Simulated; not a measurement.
# Ca2Pd6O8, a composed functional: a self-consistent calculation at fixed positions

Program: an electronic-structure code (development build), plane waves with its own PAW datasets. The cell is strained, with displaced atoms. It was generated, and needn't be a real material.

## Input

Lengths are in Å, energies in eV and positions fractional. Keys for the starting density, mixing and convergence are left out.

```yaml
crystal:
  lattice:
    - [5.851448, -0.03517, -0.008094]
    - [-0.03517, 5.721148, 0.016131]
    - [-0.008094, 0.016131, 5.727952]
  atoms:
    - { symbol: Ca, position: [0.981639, 0.005935, 0.007124] }
    - { symbol: Ca, position: [0.49975, 0.493823, 0.492421] }
    - { symbol: Pd, position: [0.25041, 0.007827, 0.488408] }
    - { symbol: Pd, position: [0.500801, 0.756105, 0.004751] }
    - { symbol: Pd, position: [0.729441, 0.003453, 0.498031] }
    - { symbol: Pd, position: [0.478273, 0.247589, 0.001635] }
    - { symbol: Pd, position: [0.003871, 0.506432, 0.746197] }
    - { symbol: Pd, position: [0.985359, 0.505463, 0.25894] }
    - { symbol: O, position: [0.238294, 0.230604, 0.242889] }
    - { symbol: O, position: [0.263848, 0.755944, 0.754715] }
    - { symbol: O, position: [0.769728, 0.747157, 0.266] }
    - { symbol: O, position: [0.760801, 0.246109, 0.760228] }
    - { symbol: O, position: [0.738746, 0.764585, 0.748111] }
    - { symbol: O, position: [0.750723, 0.255447, 0.252465] }
    - { symbol: O, position: [0.235843, 0.233739, 0.74577] }
    - { symbol: O, position: [0.243382, 0.726373, 0.244774] }
kpoints:
  mp_grid: { grid: [3, 3, 3], shift: [0.0, 0.0, 0.0] }
magnetization:
  spin_polarized: false
scf:
  occupations: { method: gaussian, width: 0.0151 }
  lower_state_search: "off"
hamiltonian:
  pseudopotentials: { kind: paw }
  xc: { exchange: { rpbe: 0.86, slater: 0.14 }, correlation: pbe }
basis:
  ecutwfc: 420
```

## Result

- Free energy: -49874.7778 eV per cell, -3117.1736 eV per atom (its zero depends on the PAW datasets)
- Energy extrapolated to zero smearing: -49874.7769 eV per cell
- Valence electrons: 176
- k-points at the start of the run: 14
- Spin: not polarised

Electrons near each atom are the smooth valence density's integral over a sphere (radii in Å: Ca 1.40, Pd 1.40, O 0.95). The spheres may overlap, only waves up to 11 Å⁻¹ are summed, and the values aren't ionic charges.

| Atom | Electrons |
|---|---|
| Ca 1 | 8.61 |
| Ca 2 | 8.53 |
| Pd 3 | 17.72 |
| Pd 4 | 17.55 |
| Pd 5 | 17.70 |
| Pd 6 | 17.50 |
| Pd 7 | 17.43 |
| Pd 8 | 17.84 |
| O 9 | 5.73 |
| O 10 | 5.65 |
| O 11 | 5.73 |
| O 12 | 5.63 |
| O 13 | 5.67 |
| O 14 | 5.69 |
| O 15 | 5.67 |
| O 16 | 5.67 |

Long-wave Fourier components of the smooth valence density, as its integral over the cell times exp(-iG·r), in electrons:

| h k l | d, Å | Re | Im |
|---|---|---|---|
| 1 0 0 | 5.851 | -0.70 | -0.19 |
| 0 0 1 | 5.728 | -1.09 | -2.64 |
| 0 1 0 | 5.721 | 1.84 | -0.58 |
| 1 -1 0 | 4.116 | -14.3 | -0.30 |
| 1 0 -1 | 4.099 | -13.9 | -1.19 |
| 1 0 1 | 4.088 | -12.5 | -2.25 |
| 1 1 0 | 4.066 | -18.7 | -0.69 |
| 0 1 1 | 4.059 | -11.9 | 0.81 |
| 0 1 -1 | 4.036 | -12.0 | -0.15 |
| 1 -1 -1 | 3.352 | 6.16 | 2.22 |
| 1 -1 1 | 3.333 | -1.32 | 0.84 |
| 1 1 1 | 3.319 | 0.93 | -0.42 |
| 1 1 -1 | 3.312 | 2.14 | 0.59 |
| 2 0 0 | 2.926 | -0.69 | 3.03 |

This state isn't known to be the ground state.
